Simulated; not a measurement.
# Au2O2Cs6, PBE: a self-consistent calculation at fixed positions

Program: an electronic-structure code (development build), plane waves with its own PAW datasets. The cell matches entry 1510109 of the Crystallography Open Database, at 1.048 times its volume per atom.

## Input

Lengths are in Å, energies in eV and positions fractional. Keys for the starting density, mixing and convergence are left out.

```yaml
crystal:
  lattice:
    - [7.954047, 0.0, 0.0]
    - [-3.977023, 6.888408, 0.0]
    - [0.0, 0.0, 7.171848]
  atoms:
    - { symbol: Au, position: [0.6667, 0.3333, 0.25] }
    - { symbol: Au, position: [0.3334, 0.6667, 0.75] }
    - { symbol: O, position: [0.0, 0.0, 0.0] }
    - { symbol: O, position: [0.0, 0.0, 0.5] }
    - { symbol: Cs, position: [0.1598, 0.3196, 0.25] }
    - { symbol: Cs, position: [0.8402, 0.1598, 0.75] }
    - { symbol: Cs, position: [0.6804, 0.8402, 0.25] }
    - { symbol: Cs, position: [0.8402, 0.6804, 0.75] }
    - { symbol: Cs, position: [0.1598, 0.8402, 0.25] }
    - { symbol: Cs, position: [0.3196, 0.1598, 0.75] }
kpoints:
  mp_grid: { grid: [3, 3, 3], shift: [0.0, 0.0, 0.5] }
magnetization:
  spin_polarized: false
scf:
  occupations: { method: fermi_dirac, width: 0.1014 }
  lower_state_search: "off"
hamiltonian:
  pseudopotentials: { kind: paw }
  xc: pbe
total_charge: 1
basis:
  ecutwfc: 420
```

## Result

- Free energy: -61466.1208 eV per cell, -6146.6121 eV per atom (its zero depends on the PAW datasets)
- Energy extrapolated to zero smearing: -61465.9505 eV per cell
- Valence electrons: 103
- k-points at the start of the run: 8
- Spin: not polarised

Electrons near each atom are the smooth valence density's integral over a sphere (radii in Å: Au 1.40, O 0.95, Cs 1.40). The spheres may overlap, only waves up to 11 Å⁻¹ are summed, and the values aren't ionic charges.

| Atom | Electrons |
|---|---|
| Au 1 | 17.71 |
| Au 2 | 17.71 |
| O 3 | 5.47 |
| O 4 | 5.47 |
| Cs 5 | 6.69 |
| Cs 6 | 6.69 |
| Cs 7 | 6.69 |
| Cs 8 | 6.69 |
| Cs 9 | 6.69 |
| Cs 10 | 6.69 |

Long-wave Fourier components of the smooth valence density, as its integral over the cell times exp(-iG·r), in electrons:

| h k l | d, Å | Re | Im |
|---|---|---|---|
| 0 1 0 | 6.888 | 3.67 | 0.00 |
| 1 -1 0 | 6.888 | 3.66 | 0.01 |
| 1 0 0 | 6.888 | 3.66 | 0.01 |
| 0 1 1 | 4.968 | -18.6 | 0.00 |
| 0 1 -1 | 4.968 | 18.6 | 0.00 |
| 1 0 1 | 4.968 | 18.6 | -0.01 |
| 1 0 -1 | 4.968 | -18.6 | 0.01 |
| 1 -1 1 | 4.968 | -18.6 | 0.01 |
| 1 -1 -1 | 4.968 | 18.6 | -0.01 |
| 1 1 0 | 3.977 | 30.4 | -0.01 |
| 1 -2 0 | 3.977 | 30.4 | -0.01 |
| 2 -1 0 | 3.977 | 30.4 | -0.02 |
| 0 0 2 | 3.586 | -41.3 | 0.00 |
| 0 2 0 | 3.444 | -14.7 | 0.00 |

This state isn't known to be the ground state.
